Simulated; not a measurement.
# B3N6LiSr4, PBE: a self-consistent calculation at fixed positions

Program: an electronic-structure code (development build), plane waves with its own PAW datasets. The cell matches entry 8103449 of the Crystallography Open Database, at 1.023 times its volume per atom.

## Input

Lengths are in Å, energies in eV and positions fractional. Keys for the starting density, mixing and convergence are left out.

```yaml
crystal:
  lattice:
    - [-3.755949, 3.755949, 3.755949]
    - [3.755949, -3.755949, 3.755949]
    - [3.755949, 3.755949, -3.755949]
  atoms:
    - { symbol: B, position: [0.0, 0.5, 0.5] }
    - { symbol: B, position: [0.5, 0.0, 0.5] }
    - { symbol: B, position: [0.5, 0.5, 0.0] }
    - { symbol: "N", position: [0.0, 0.3179, 0.3179] }
    - { symbol: "N", position: [0.3179, 0.0, 0.3179] }
    - { symbol: "N", position: [0.0, 0.6821, 0.6821] }
    - { symbol: "N", position: [0.6821, 0.0, 0.6821] }
    - { symbol: "N", position: [0.3179, 0.3179, 0.0] }
    - { symbol: "N", position: [0.6821, 0.6821, 0.0] }
    - { symbol: Li, position: [0.0, 0.0, 0.0] }
    - { symbol: Sr, position: [0.5, 0.5, 0.5] }
    - { symbol: Sr, position: [0.5, 0.0, 0.0] }
    - { symbol: Sr, position: [0.0, 0.0, 0.5] }
    - { symbol: Sr, position: [0.0, 0.5, 0.0] }
kpoints:
  mp_grid: { grid: [4, 4, 4], shift: [0.5, 0.5, 0.5] }
magnetization:
  spin_polarized: false
scf:
  occupations: { method: fermi_dirac }
  lower_state_search: "off"
hamiltonian:
  pseudopotentials: { kind: paw }
  xc: pbe
basis:
  ecutwfc: 420
```

## Result

- Free energy: -17168.4984 eV per cell, -1226.3213 eV per atom (its zero depends on the PAW datasets)
- Energy extrapolated to zero smearing: -17168.4984 eV per cell
- Valence electrons: 82
- k-points at the start of the run: 6
- Spin: not polarised

Electrons near each atom are the smooth valence density's integral over a sphere (radii in Å: B 1.15, N 1.02, Li 1.40, Sr 1.40). The spheres may overlap, only waves up to 11 Å⁻¹ are summed, and the values aren't ionic charges.

| Atom | Electrons |
|---|---|
| B 1 | 4.25 |
| B 2 | 4.25 |
| B 3 | 4.25 |
| N 4 | 5.04 |
| N 5 | 5.04 |
| N 6 | 5.04 |
| N 7 | 5.04 |
| N 8 | 5.04 |
| N 9 | 5.04 |
| Li 10 | 2.71 |
| Sr 11 | 8.08 |
| Sr 12 | 8.08 |
| Sr 13 | 8.08 |
| Sr 14 | 8.08 |

Long-wave Fourier components of the smooth valence density, as its integral over the cell times exp(-iG·r), in electrons:

| h k l | d, Å | Re | Im |
|---|---|---|---|
| 0 0 1 | 5.312 | 1.85 | 0.00 |
| 0 1 0 | 5.312 | 1.85 | 0.00 |
| 0 1 -1 | 5.312 | 1.85 | 0.00 |
| 1 0 0 | 5.312 | 1.85 | 0.00 |
| 1 0 -1 | 5.312 | 1.85 | 0.00 |
| 1 -1 0 | 5.312 | 1.85 | 0.00 |
| 1 1 -1 | 3.756 | -5.24 | 0.00 |
| 1 -1 1 | 3.756 | -5.24 | 0.00 |
| 1 -1 -1 | 3.756 | -5.24 | 0.00 |
| 0 1 1 | 3.067 | -10.3 | 0.00 |
| 0 1 -2 | 3.067 | -10.3 | 0.00 |
| 0 2 -1 | 3.067 | -10.3 | 0.00 |
| 1 0 1 | 3.067 | -10.3 | 0.00 |
| 1 0 -2 | 3.067 | -10.3 | 0.00 |

This state isn't known to be the ground state.
